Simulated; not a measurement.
# Zr2H2Re2, PBE: a self-consistent calculation at fixed positions

Program: an electronic-structure code (development build), plane waves with its own PAW datasets. The cell is a known structure type with other elements put in, at an estimated volume. It was generated, and needn't be a real material.

## Input

Lengths are in Å, energies in eV and positions fractional. Keys for the starting density, mixing and convergence are left out.

```yaml
crystal:
  lattice:
    - [3.43639449, 0.0, 0.0]
    - [0.0, 3.43639449, 0.0]
    - [0.0, 0.0, 6.64322336]
  atoms:
    - { symbol: Zr, position: [0.0, 0.5, 0.2] }
    - { symbol: Zr, position: [0.5, 0.0, 0.8] }
    - { symbol: H, position: [0.0, 0.0, 0.0] }
    - { symbol: H, position: [0.5, 0.5, 0.0] }
    - { symbol: Re, position: [0.0, 0.5, 0.7], spin: 2, spin_axis: [0.93687, -0.20917, -0.28022] }
    - { symbol: Re, position: [0.5, 0.0, 0.3], spin: 2, spin_axis: [0.33739, -0.09614, -0.93644] }
kpoints:
  mp_grid: { grid: [5, 5, 3], shift: [0.5, 0.5, 0.0] }
magnetization:
  noncollinear: true
  spin_orbit: false
scf:
  occupations: { method: fermi_dirac }
hamiltonian:
  pseudopotentials: { kind: paw }
  xc: pbe
basis:
  ecutwfc: 420
```

## Result

- Free energy: -30130.9168 eV per cell, -5021.8195 eV per atom (its zero depends on the PAW datasets)
- Energy extrapolated to zero smearing: -30130.8459 eV per cell
- Valence electrons: 56
- k-points at the start of the run: 12
- Spin: spinor wavefunctions, with every site's spin moment under 0.01 μB

Electrons near each atom are the smooth valence density's integral over a sphere (radii in Å: Zr 1.40, H 0.66, Re 1.40). The spheres may overlap, only waves up to 11 Å⁻¹ are summed, and the values aren't ionic charges.

| Atom | Electrons |
|---|---|
| Zr 1 | 10.72 |
| Zr 2 | 10.72 |
| H 3 | 0.64 |
| H 4 | 0.64 |
| Re 5 | 13.87 |
| Re 6 | 13.87 |

Long-wave Fourier components of the smooth valence density, as its integral over the cell times exp(-iG·r), in electrons:

| h k l | d, Å | Re | Im |
|---|---|---|---|
| 0 0 2 | 3.322 | -24.4 | 0.00 |
| 0 1 1 | 3.052 | 0.00 | -4.41 |
| 0 1 -1 | 3.052 | 0.00 | 4.41 |
| 1 0 1 | 3.052 | 0.00 | 4.41 |
| 1 0 -1 | 3.052 | 0.00 | -4.41 |
| 1 1 0 | 2.430 | -20.2 | 0.00 |
| 1 -1 0 | 2.430 | -20.2 | 0.00 |
| 0 1 2 | 2.388 | 0.00 | 12.3 |
| 0 1 -2 | 2.388 | 0.00 | -12.3 |
| 1 0 2 | 2.388 | 0.00 | -12.3 |
| 1 0 -2 | 2.388 | 0.00 | 12.3 |
| 1 1 1 | 2.282 | 1.95 | 0.00 |
| 1 1 -1 | 2.282 | 1.95 | 0.00 |
| 1 -1 1 | 2.282 | 1.95 | 0.00 |

This state isn't known to be the ground state.
